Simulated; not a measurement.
# Ho4Ge8Ir4, r2SCAN: a self-consistent calculation at fixed positions

Program: an electronic-structure code (development build), plane waves with its own PAW datasets. The cell is disordered. It was generated, and needn't be a real material.

## Input

Lengths are in Å, energies in eV and positions fractional. Keys for the starting density, mixing and convergence are left out.

```yaml
crystal:
  lattice:
    - [5.912248, 0.570601, -0.125549]
    - [-0.429319, 7.667311, 0.907363]
    - [0.976758, -0.340019, 6.942137]
  atoms:
    - { symbol: Ho, position: [0.270749, 0.454351, 0.434606] }
    - { symbol: Ho, position: [0.176542, 0.737587, 0.756307] }
    - { symbol: Ge, position: [0.899632, 0.915012, 0.516131] }
    - { symbol: Ge, position: [0.604641, 0.875011, 0.760865] }
    - { symbol: Ge, position: [0.852311, 0.112315, 0.778095] }
    - { symbol: Ge, position: [0.016694, 0.390831, 0.801899] }
    - { symbol: Ho, position: [0.105824, 0.12823, 0.227109] }
    - { symbol: Ho, position: [0.620376, 0.252706, 0.114984] }
    - { symbol: Ge, position: [0.094102, 0.74347, 0.161971] }
    - { symbol: Ge, position: [0.26554, 0.480092, 0.032153] }
    - { symbol: Ge, position: [0.248074, 0.086268, 0.832934] }
    - { symbol: Ge, position: [0.540519, 0.060882, 0.479228] }
    - { symbol: Ir, position: [0.705458, 0.6998, 0.341858] }
    - { symbol: Ir, position: [0.474364, 0.887763, 0.106851] }
    - { symbol: Ir, position: [0.662137, 0.491591, 0.652374] }
    - { symbol: Ir, position: [0.752366, 0.611838, 0.979626] }
kpoints:
  mp_grid: { grid: [3, 3, 3], shift: [0.5, 0.5, 0.5] }
magnetization:
  spin_polarized: false
scf:
  occupations: { method: fermi_dirac, width: 0.0279 }
hamiltonian:
  pseudopotentials: { kind: paw }
  xc: r2scan
basis:
  ecutwfc: 500
```

## Result

- Free energy: -127526.2629 eV per cell, -7970.3914 eV per atom (its zero depends on the PAW datasets)
- Energy extrapolated to zero smearing: -127526.1524 eV per cell
- Valence electrons: 264
- k-points at the start of the run: 14
- Spin: not polarised

Electrons near each atom are the smooth valence density's integral over a sphere (radii in Å: Ho 1.40, Ge 1.40, Ir 1.40). The spheres may overlap, only waves up to 11 Å⁻¹ are summed, and the values aren't ionic charges.

| Atom | Electrons |
|---|---|
| Ho 1 | 18.98 |
| Ho 2 | 19.09 |
| Ge 3 | 13.46 |
| Ge 4 | 13.47 |
| Ge 5 | 13.25 |
| Ge 6 | 13.34 |
| Ho 7 | 19.09 |
| Ho 8 | 19.05 |
| Ge 9 | 13.18 |
| Ge 10 | 13.19 |
| Ge 11 | 13.07 |
| Ge 12 | 12.98 |
| Ir 13 | 15.99 |
| Ir 14 | 16.02 |
| Ir 15 | 15.85 |
| Ir 16 | 16.04 |

Long-wave Fourier components of the smooth valence density, as its integral over the cell times exp(-iG·r), in electrons:

| h k l | d, Å | Re | Im |
|---|---|---|---|
| 0 1 0 | 7.715 | 2.63 | 13.7 |
| 0 0 1 | 6.963 | 17.9 | 7.18 |
| 1 0 0 | 5.900 | -1.97 | 0.66 |
| 0 1 1 | 5.321 | -10.8 | -6.00 |
| 0 1 -1 | 5.030 | 2.67 | -1.31 |
| 1 0 1 | 4.770 | -8.10 | 3.55 |
| 1 1 0 | 4.758 | -10.6 | 5.68 |
| 1 -1 0 | 4.618 | 4.86 | 6.34 |
| 1 0 -1 | 4.274 | 9.99 | -20.7 |
| 1 1 1 | 4.178 | 12.1 | -15.2 |
| 1 -1 1 | 3.946 | -30.9 | -33.5 |
| 0 2 0 | 3.857 | 9.81 | -9.91 |
| 1 -1 -1 | 3.758 | -16.2 | 7.09 |
| 1 1 -1 | 3.719 | -9.70 | -27.7 |

This state isn't known to be the ground state.
